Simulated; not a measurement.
# Cl8Cs2Au2, PBE: a self-consistent calculation at fixed positions

Program: an electronic-structure code (development build), plane waves with its own PAW datasets. The cell is a known structure type with other elements put in, at an estimated volume. It was generated, and needn't be a real material.

## Input

Lengths are in Å, energies in eV and positions fractional. Keys for the starting density, mixing and convergence are left out.

```yaml
crystal:
  lattice:
    - [0.0, 5.910616, 0.0]
    - [1.347634, -2.955308, 6.118249]
    - [9.774248, 0.0, 0.0]
  atoms:
    - { symbol: Cl, position: [0.313, 0.0374, 0.1446] }
    - { symbol: Cl, position: [0.7756, 0.9626, 0.3554] }
    - { symbol: Cl, position: [0.687, 0.9626, 0.8554] }
    - { symbol: Cl, position: [0.2244, 0.0374, 0.6446] }
    - { symbol: Cs, position: [0.7263, 0.5, 0.75] }
    - { symbol: Cs, position: [0.2737, 0.5, 0.25] }
    - { symbol: Cl, position: [0.1645, 0.371, 0.9306] }
    - { symbol: Cl, position: [0.2935, 0.629, 0.5694] }
    - { symbol: Cl, position: [0.8355, 0.629, 0.0694] }
    - { symbol: Cl, position: [0.7065, 0.371, 0.4306] }
    - { symbol: Au, position: [0.0, 0.0, 0.0] }
    - { symbol: Au, position: [0.5, 0.0, 0.5] }
kpoints:
  mp_grid: { grid: [4, 3, 2], shift: [0.5, 0.5, 0.0] }
magnetization:
  spin_polarized: false
scf:
  occupations: { method: gaussian, width: 0.1608 }
  lower_state_search: "off"
hamiltonian:
  pseudopotentials: { kind: paw }
  xc: pbe
basis:
  ecutwfc: 420
```

## Result

- Free energy: -46287.4826 eV per cell, -3857.2902 eV per atom (its zero depends on the PAW datasets)
- Energy extrapolated to zero smearing: -46287.4826 eV per cell
- Valence electrons: 112
- k-points at the start of the run: 12
- Spin: not polarised

Electrons near each atom are the smooth valence density's integral over a sphere (radii in Å: Cl 1.28, Cs 1.40, Au 1.40). The spheres may overlap, only waves up to 11 Å⁻¹ are summed, and the values aren't ionic charges.

| Atom | Electrons |
|---|---|
| Cl 1 | 6.23 |
| Cl 2 | 6.23 |
| Cl 3 | 6.23 |
| Cl 4 | 6.23 |
| Cs 5 | 6.71 |
| Cs 6 | 6.71 |
| Cl 7 | 6.26 |
| Cl 8 | 6.26 |
| Cl 9 | 6.26 |
| Cl 10 | 6.26 |
| Au 11 | 18.05 |
| Au 12 | 18.05 |

Long-wave Fourier components of the smooth valence density, as its integral over the cell times exp(-iG·r), in electrons:

| h k l | d, Å | Re | Im |
|---|---|---|---|
| 0 1 0 | 6.118 | 26.6 | 0.00 |
| 1 0 0 | 5.322 | -1.64 | 0.00 |
| 1 -1 0 | 5.322 | 1.64 | 0.00 |
| 1 0 1 | 4.845 | 32.3 | 0.00 |
| 1 -1 -1 | 4.845 | 32.3 | 0.00 |
| 0 0 2 | 4.773 | 28.0 | 0.00 |
| 1 0 -1 | 4.474 | 35.6 | 0.00 |
| 1 -1 1 | 4.474 | 35.6 | 0.00 |
| 0 1 2 | 4.230 | 32.0 | 0.00 |
| 1 0 2 | 3.731 | -14.2 | 0.00 |
| 1 -1 -2 | 3.731 | 14.2 | 0.00 |
| 0 1 -2 | 3.423 | 16.6 | 0.00 |
| 1 0 -2 | 3.399 | 18.6 | 0.00 |
| 1 -1 2 | 3.399 | -18.6 | 0.00 |

This state isn't known to be the ground state.
